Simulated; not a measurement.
# OCH4, r2SCAN: a self-consistent calculation at fixed positions

Program: an electronic-structure code (development build), plane waves with its own PAW datasets. The system is an isolated atom, molecule or cluster in a periodic box.

## Input

Lengths are in Å, energies in eV and positions fractional. Keys for the starting density, mixing and convergence are left out.

```yaml
crystal:
  lattice:
    - [13.884401, 0.0, 0.0]
    - [0.0, 14.08828, 0.0]
    - [0.0, 0.0, 13.559424]
  atoms:
    - { symbol: O, position: [0.459034101, 0.433591462, 0.469054634] }
    - { symbol: C, position: [0.510482744, 0.522280673, 0.487141237] }
    - { symbol: H, position: [0.426343245, 0.420173388, 0.528622882] }
    - { symbol: H, position: [0.461530619, 0.579826612, 0.472352168] }
    - { symbol: H, position: [0.529847853, 0.526536107, 0.56343864] }
    - { symbol: H, position: [0.573656755, 0.529196351, 0.43656136] }
kpoints:
  mp_grid: { grid: [1, 1, 1], shift: [0.0, 0.0, 0.0] }
magnetization:
  spin_polarized: false
scf:
  occupations: { method: fixed }
  lower_state_search: "off"
hamiltonian:
  pseudopotentials: { kind: paw }
  xc: r2scan
basis:
  ecutwfc: 500
```

## Result

- Free energy: -883.7656 eV per cell, -147.2943 eV per atom (its zero depends on the PAW datasets)
- Valence electrons: 14
- k-points at the start of the run: 1
- Spin: not polarised

Electrons near each atom are the smooth valence density's integral over a sphere (radii in Å: O 0.95, C 1.06, H 0.66). The spheres may overlap, only waves up to 11 Å⁻¹ are summed, and the values aren't ionic charges.

| Atom | Electrons |
|---|---|
| O 1 | 5.96 |
| C 2 | 4.67 |
| H 3 | 1.12 |
| H 4 | 0.91 |
| H 5 | 0.92 |
| H 6 | 0.85 |

Long-wave Fourier components of the smooth valence density, as its integral over the cell times exp(-iG·r), in electrons:

| h k l | d, Å | Re | Im |
|---|---|---|---|
| 0 1 0 | 14.088 | -12.9 | -1.59 |
| 1 0 0 | 13.884 | -13.3 | -1.30 |
| 0 0 1 | 13.559 | -13.4 | -1.58 |
| 1 1 0 | 9.889 | 11.4 | 2.58 |
| 1 -1 0 | 9.889 | 13.1 | -0.39 |
| 0 1 1 | 9.770 | 12.0 | 2.98 |
| 0 1 -1 | 9.770 | 12.7 | 0.11 |
| 1 0 1 | 9.701 | 12.5 | 2.77 |
| 1 0 -1 | 9.701 | 12.9 | -0.20 |
| 1 1 1 | 7.990 | -10.4 | -3.76 |
| 1 1 -1 | 7.990 | -11.4 | -1.29 |
| 1 -1 1 | 7.990 | -12.6 | -1.10 |
| 1 -1 -1 | 7.990 | -12.4 | 1.81 |
| 0 2 0 | 7.044 | 9.94 | 2.66 |

This state isn't known to be the ground state.
